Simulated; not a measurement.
# In2Te4K2, a composed functional: a self-consistent calculation at fixed positions

Program: an electronic-structure code (development build), plane waves with its own PAW datasets. The cell is strained, with displaced atoms. It was generated, and needn't be a real material.

## Input

Lengths are in Å, energies in eV and positions fractional. Keys for the starting density, mixing and convergence are left out.

```yaml
crystal:
  lattice:
    - [-4.281686, 4.298254, 3.738698]
    - [4.281223, -4.296339, 3.735956]
    - [4.302977, 4.31763, -3.73649]
  atoms:
    - { symbol: In, position: [0.743563, 0.261833, 0.494429] }
    - { symbol: In, position: [0.284448, 0.787563, 0.532257] }
    - { symbol: Te, position: [0.670144, 0.166839, 0.901291] }
    - { symbol: Te, position: [0.182771, 0.295999, 0.501657] }
    - { symbol: Te, position: [0.301042, 0.811548, 0.115627] }
    - { symbol: Te, position: [0.868356, 0.680231, 0.492156] }
    - { symbol: K, position: [0.295078, 0.310768, 0.999203] }
    - { symbol: K, position: [0.817502, 0.795994, 0.021367] }
kpoints:
  mp_grid: { grid: [3, 3, 3], shift: [0.0, 0.0, 0.5] }
magnetization:
  spin_polarized: false
scf:
  occupations: { method: fermi_dirac, width: 0.0236 }
  lower_state_search: "off"
hamiltonian:
  pseudopotentials: { kind: paw }
  xc: { exchange: { b88: 0.42, pbe: 0.58 }, correlation: pbe }
basis:
  ecutwfc: 420
```

## Result

- Free energy: -42251.3568 eV per cell, -5281.4196 eV per atom (its zero depends on the PAW datasets)
- Energy extrapolated to zero smearing: -42251.3568 eV per cell
- Valence electrons: 108
- k-points at the start of the run: 14
- Spin: not polarised

Electrons near each atom are the smooth valence density's integral over a sphere (radii in Å: In 1.40, Te 1.40, K 1.40). The spheres may overlap, only waves up to 11 Å⁻¹ are summed, and the values aren't ionic charges.

| Atom | Electrons |
|---|---|
| In 1 | 11.32 |
| In 2 | 11.44 |
| Te 3 | 14.11 |
| Te 4 | 14.08 |
| Te 5 | 14.07 |
| Te 6 | 14.21 |
| K 7 | 7.84 |
| K 8 | 7.85 |

Long-wave Fourier components of the smooth valence density, as the integral over the cell of the density times exp(-iG·r), in electrons:

| h k l | d, Å | Re | Im |
|---|---|---|---|
| 0 0 1 | 6.096 | -13.0 | -0.82 |
| 1 -1 0 | 6.066 | -19.0 | -6.06 |
| 1 0 0 | 5.647 | 2.15 | -3.55 |
| 0 1 -1 | 5.645 | 2.19 | 0.23 |
| 1 0 -1 | 5.637 | -8.16 | 3.84 |
| 0 1 0 | 5.637 | 3.36 | 0.01 |
| 1 -1 1 | 4.308 | -2.27 | 2.34 |
| 1 -1 -1 | 4.292 | 0.61 | 5.43 |
| 1 1 -1 | 3.737 | 16.0 | 12.1 |
| 1 0 1 | 3.429 | -24.1 | -0.54 |
| 0 1 -2 | 3.428 | -27.1 | -2.63 |
| 0 1 1 | 3.422 | 24.0 | 1.69 |
| 1 0 -2 | 3.422 | 29.9 | 1.18 |
| 2 -1 0 | 3.418 | 31.6 | -8.05 |

This state isn't known to be the ground state.
